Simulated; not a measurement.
# Ba2Ti2O6, PBE +U: a self-consistent calculation at fixed positions

Program: an electronic-structure code (development build), plane waves with its own PAW datasets. The cell matches entry 9016624 of the Crystallography Open Database, at 1.017 times its volume per atom.

## Input

Lengths are in Å, energies in eV and positions fractional. Keys for the starting density, mixing and convergence are left out.

```yaml
crystal:
  lattice:
    - [4.03873237, 4.02718641, 0.0]
    - [4.01568068, -4.02718641, 0.0]
    - [0.01152584, 0.01149567, 4.02717635]
  atoms:
    - { symbol: Ba, position: [0.0, 0.0, 0.0] }
    - { symbol: Ba, position: [0.5, 0.5, 0.0] }
    - { symbol: Ti, position: [0.4893, 0.0, 0.4893] }
    - { symbol: Ti, position: [0.9893, 0.5, 0.4893] }
    - { symbol: O, position: [0.0113, 0.5, 0.02] }
    - { symbol: O, position: [0.5113, 0.0, 0.02] }
    - { symbol: O, position: [0.26565, 0.75435, 0.5113] }
    - { symbol: O, position: [0.76565, 0.25435, 0.5113] }
    - { symbol: O, position: [0.26565, 0.24565, 0.5113] }
    - { symbol: O, position: [0.76565, 0.74565, 0.5113] }
kpoints:
  mp_grid: { grid: [3, 3, 5], shift: [0.0, 0.5, 0.0] }
magnetization:
  spin_polarized: true
scf:
  occupations: { method: fermi_dirac, width: 0.0883 }
hamiltonian:
  pseudopotentials: { kind: paw }
  xc: pbe
  hubbard: { projectors: atomic, sites: [{ species: Ti, l: d, u_eff: 6.7 }] }
basis:
  ecutwfc: 420
```

## Result

- Free energy: -20304.1526 eV per cell, -2030.4153 eV per atom (its zero depends on the PAW datasets)
- Energy extrapolated to zero smearing: -20304.1526 eV per cell
- Valence electrons: 80
- k-points at the start of the run: 16
- Spin: collinear, with every site's spin moment under 0.01 μB

Electrons near each atom are the smooth valence density's integral over a sphere (radii in Å: Ba 1.40, Ti 1.40, O 0.95). The spheres may overlap, only waves up to 11 Å⁻¹ are summed, and the values aren't ionic charges.

| Atom | Electrons |
|---|---|
| Ba 1 | 7.45 |
| Ba 2 | 7.45 |
| Ti 3 | 11.71 |
| Ti 4 | 11.71 |
| O 5 | 5.73 |
| O 6 | 5.73 |
| O 7 | 5.73 |
| O 8 | 5.73 |
| O 9 | 5.73 |
| O 10 | 5.73 |

Long-wave Fourier components of the smooth valence density, as its integral over the cell times exp(-iG·r), in electrons:

| h k l | d, Å | Re | Im |
|---|---|---|---|
| 0 0 1 | 4.027 | -16.9 | -1.02 |
| 1 -1 0 | 4.027 | -16.9 | -1.02 |
| 1 1 0 | 4.027 | -16.9 | -1.02 |
| 1 -1 1 | 2.852 | 11.2 | 4.12 |
| 1 1 1 | 2.852 | 11.2 | 4.12 |
| 2 0 0 | 2.852 | 11.2 | 4.12 |
| 1 -1 -1 | 2.844 | 11.0 | 0.00 |
| 1 1 -1 | 2.844 | 11.0 | 0.00 |
| 0 2 0 | 2.844 | 11.0 | 0.00 |
| 2 0 1 | 2.332 | 13.8 | -8.25 |
| 0 2 -1 | 2.323 | 14.2 | 2.76 |
| 0 2 1 | 2.323 | 14.2 | -2.76 |
| 2 0 -1 | 2.323 | 14.2 | -2.76 |
| 0 0 2 | 2.014 | 29.6 | -2.03 |

This state isn't known to be the ground state.
